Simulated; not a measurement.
# YSi2Pd2, r2SCAN: a self-consistent calculation at fixed positions

Program: an electronic-structure code (development build), plane waves with its own PAW datasets. The cell is a known structure type with other elements put in, then strained and with its atoms displaced. It was generated, and needn't be a real material.

## Input

Lengths are in Å, energies in eV and positions fractional. Keys for the starting density, mixing and convergence are left out.

```yaml
crystal:
  lattice:
    - [-0.111173, 4.012681, -0.062617]
    - [4.023603, -0.111173, -0.046682]
    - [2.011269, 2.024601, -4.971272]
  atoms:
    - { symbol: "Y", position: [0.008978, 0.008235, 0.992258] }
    - { symbol: Si, position: [0.364432, 0.360572, 0.255576] }
    - { symbol: Si, position: [0.614438, 0.615081, 0.75502] }
    - { symbol: Pd, position: [0.760236, 0.252519, 0.494951] }
    - { symbol: Pd, position: [0.24466, 0.742706, 0.497178] }
kpoints:
  mp_grid: { grid: [5, 5, 4], shift: [0.0, 0.0, 0.0] }
magnetization:
  spin_polarized: false
scf:
  occupations: { method: fermi_dirac, width: 0.043 }
  lower_state_search: "off"
hamiltonian:
  pseudopotentials: { kind: paw }
  xc: r2scan
basis:
  ecutwfc: 500
```

## Result

- Free energy: -19113.6739 eV per cell, -3822.7348 eV per atom (its zero depends on the PAW datasets)
- Energy extrapolated to zero smearing: -19113.6659 eV per cell
- Valence electrons: 55
- k-points at the start of the run: 51
- Spin: not polarised

Electrons near each atom are the smooth valence density's integral over a sphere (radii in Å: Y 1.40, Si 1.40, Pd 1.40). The spheres may overlap, only waves up to 11 Å⁻¹ are summed, and the values aren't ionic charges.

| Atom | Electrons |
|---|---|
| Y 1 | 8.89 |
| Si 2 | 4.06 |
| Si 3 | 3.92 |
| Pd 4 | 17.86 |
| Pd 5 | 17.86 |

Long-wave Fourier components of the smooth valence density, as its integral over the cell times exp(-iG·r), in electrons:

| h k l | d, Å | Re | Im |
|---|---|---|---|
| 0 0 1 | 4.914 | -22.3 | -0.36 |
| 1 0 1 | 3.752 | 2.87 | -0.16 |
| 0 1 1 | 3.751 | 4.62 | -0.12 |
| 0 1 0 | 3.688 | 3.18 | -0.54 |
| 1 0 0 | 3.670 | 5.28 | -0.55 |
| 1 -1 0 | 2.920 | -15.8 | 0.66 |
| 1 1 1 | 2.761 | -15.4 | -0.61 |
| 1 0 2 | 2.576 | 5.89 | 0.20 |
| 0 1 2 | 2.570 | 4.80 | 0.18 |
| 1 -1 1 | 2.516 | 24.0 | 0.07 |
| 0 1 -1 | 2.510 | 5.62 | -0.33 |
| 1 -1 -1 | 2.504 | 23.8 | -1.31 |
| 1 0 -1 | 2.498 | 3.71 | -0.31 |
| 0 0 2 | 2.457 | 22.2 | 1.43 |

This state isn't known to be the ground state.
